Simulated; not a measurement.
# Te4CuAl2, r2SCAN with spin-orbit coupling: a self-consistent calculation at fixed positions

Program: an electronic-structure code (development build), plane waves with its own PAW datasets. The cell is a crystal's, with a point defect. It was generated, and needn't be a real material.

## Input

Lengths are in Å, energies in eV and positions fractional. Keys for the starting density, mixing and convergence are left out.

```yaml
crystal:
  lattice:
    - [-0.037122, 6.287518, 0.076745]
    - [5.860005, -0.037122, 0.193149]
    - [2.720685, 3.049404, -5.964753]
  atoms:
    - { symbol: Te, position: [0.382762, 0.383519, 0.736472] }
    - { symbol: Te, position: [0.634557, 0.155531, 0.262917] }
    - { symbol: Te, position: [0.872315, 0.864671, 0.741281] }
    - { symbol: Te, position: [0.063603, 0.684065, 0.26053] }
    - { symbol: Cu, position: [0.731936, 0.240899, 0.512132] }
    - { symbol: Al, position: [0.489687, 0.488778, 0.022973] }
    - { symbol: Al, position: [0.231899, 0.772208, 0.491854] }
kpoints:
  mp_grid: { grid: [3, 4, 3], shift: [0.0, 0.0, 0.0] }
magnetization:
  noncollinear: true
  spin_orbit: true
scf:
  occupations: { method: fermi_dirac }
hamiltonian:
  pseudopotentials: { kind: paw_fr }
  xc: r2scan
basis:
  ecutwfc: 500
```

## Result

- Free energy: -35645.2615 eV per cell, -5092.1802 eV per atom (its zero depends on the PAW datasets)
- Energy extrapolated to zero smearing: -35645.2011 eV per cell
- Valence electrons: 89
- k-points at the start of the run: 19
- Spin: spinor wavefunctions, with every site's spin moment under 0.01 μB

Electrons near each atom are the smooth valence density's integral over a sphere (radii in Å: Te 1.40, Cu 1.40, Al 1.40). The spheres may overlap, only waves up to 11 Å⁻¹ are summed, and the values aren't ionic charges.

| Atom | Electrons |
|---|---|
| Te 1 | 14.16 |
| Te 2 | 14.22 |
| Te 3 | 14.22 |
| Te 4 | 14.12 |
| Cu 5 | 18.64 |
| Al 6 | 1.88 |
| Al 7 | 2.10 |

Long-wave Fourier components of the smooth valence density, as its integral over the cell times exp(-iG·r), in electrons:

| h k l | d, Å | Re | Im |
|---|---|---|---|
| 0 0 1 | 6.089 | -21.5 | 1.03 |
| 1 0 0 | 5.644 | -0.59 | 20.9 |
| 1 0 1 | 5.529 | 3.03 | -19.8 |
| 0 1 0 | 5.411 | 0.54 | -13.5 |
| 0 1 1 | 5.146 | -1.17 | 12.9 |
| 1 -1 0 | 4.312 | -13.0 | -11.6 |
| 1 1 1 | 4.254 | -16.8 | -7.58 |
| 1 1 0 | 3.597 | 19.9 | 45.6 |
| 1 -1 1 | 3.570 | 8.75 | 40.5 |
| 1 -1 -1 | 3.470 | 24.8 | -36.2 |
| 1 0 -1 | 3.450 | -0.80 | -11.6 |
| 0 1 -1 | 3.440 | -2.68 | 17.1 |
| 1 1 2 | 3.387 | 13.9 | -40.0 |
| 1 0 2 | 3.371 | -3.11 | 11.3 |

This state isn't known to be the ground state.
